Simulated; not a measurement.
# Mg2Tb2, PBE: a self-consistent calculation at fixed positions

Program: an electronic-structure code (development build), plane waves with its own PAW datasets. The cell is a crystal's, with a point defect. It was generated, and needn't be a real material.

## Input

Lengths are in Å, energies in eV and positions fractional. Keys for the starting density, mixing and convergence are left out.

```yaml
crystal:
  lattice:
    - [7.492321, 0.12971, 0.023517]
    - [0.064855, 3.778949, 7.5e-05]
    - [0.011758, 7.5e-05, 3.764719]
  atoms:
    - { symbol: Mg, position: [0.038609, 0.080956, 0.075521] }
    - { symbol: Tb, position: [0.508569, 0.964244, 0.975403] }
    - { symbol: Mg, position: [0.181782, 0.521188, 0.500903] }
    - { symbol: Tb, position: [0.791305, 0.48111, 0.609289] }
kpoints:
  mp_grid: { grid: [3, 5, 5], shift: [0.0, 0.0, 0.0] }
magnetization:
  spin_polarized: false
scf:
  occupations: { method: fermi_dirac }
  lower_state_search: "off"
hamiltonian:
  pseudopotentials: { kind: paw }
  xc: pbe
basis:
  ecutwfc: 420
```

## Result

- Free energy: -23724.2349 eV per cell, -5931.0587 eV per atom (its zero depends on the PAW datasets)
- Energy extrapolated to zero smearing: -23723.4393 eV per cell
- Valence electrons: 58
- k-points at the start of the run: 38
- Spin: not polarised

Electrons near each atom are the smooth valence density's integral over a sphere (radii in Å: Mg 1.40, Tb 1.40). The spheres may overlap, only waves up to 11 Å⁻¹ are summed, and the values aren't ionic charges.

| Atom | Electrons |
|---|---|
| Mg 1 | 9.06 |
| Tb 2 | 16.89 |
| Mg 3 | 9.00 |
| Tb 4 | 16.98 |

Long-wave Fourier components of the smooth valence density, as its integral over the cell times exp(-iG·r), in electrons:

| h k l | d, Å | Re | Im |
|---|---|---|---|
| 1 0 0 | 7.489 | 0.10 | 6.96 |
| 0 1 0 | 3.777 | -1.20 | -1.39 |
| 0 0 1 | 3.765 | 2.01 | 7.12 |
| 2 0 0 | 3.744 | 3.53 | -4.28 |
| 1 1 0 | 3.420 | -11.0 | -12.7 |
| 1 0 1 | 3.372 | -20.2 | -6.72 |
| 1 0 -1 | 3.355 | -2.96 | -0.31 |
| 1 -1 0 | 3.327 | -13.4 | 0.12 |
| 2 1 0 | 2.706 | 29.2 | -4.11 |
| 0 1 -1 | 2.667 | 31.2 | 7.28 |
| 0 1 1 | 2.666 | 29.0 | -8.23 |
| 2 0 1 | 2.663 | 22.6 | -9.83 |
| 2 0 -1 | 2.647 | 31.5 | 4.03 |
| 2 -1 0 | 2.615 | 28.4 | -3.87 |

This state isn't known to be the ground state.
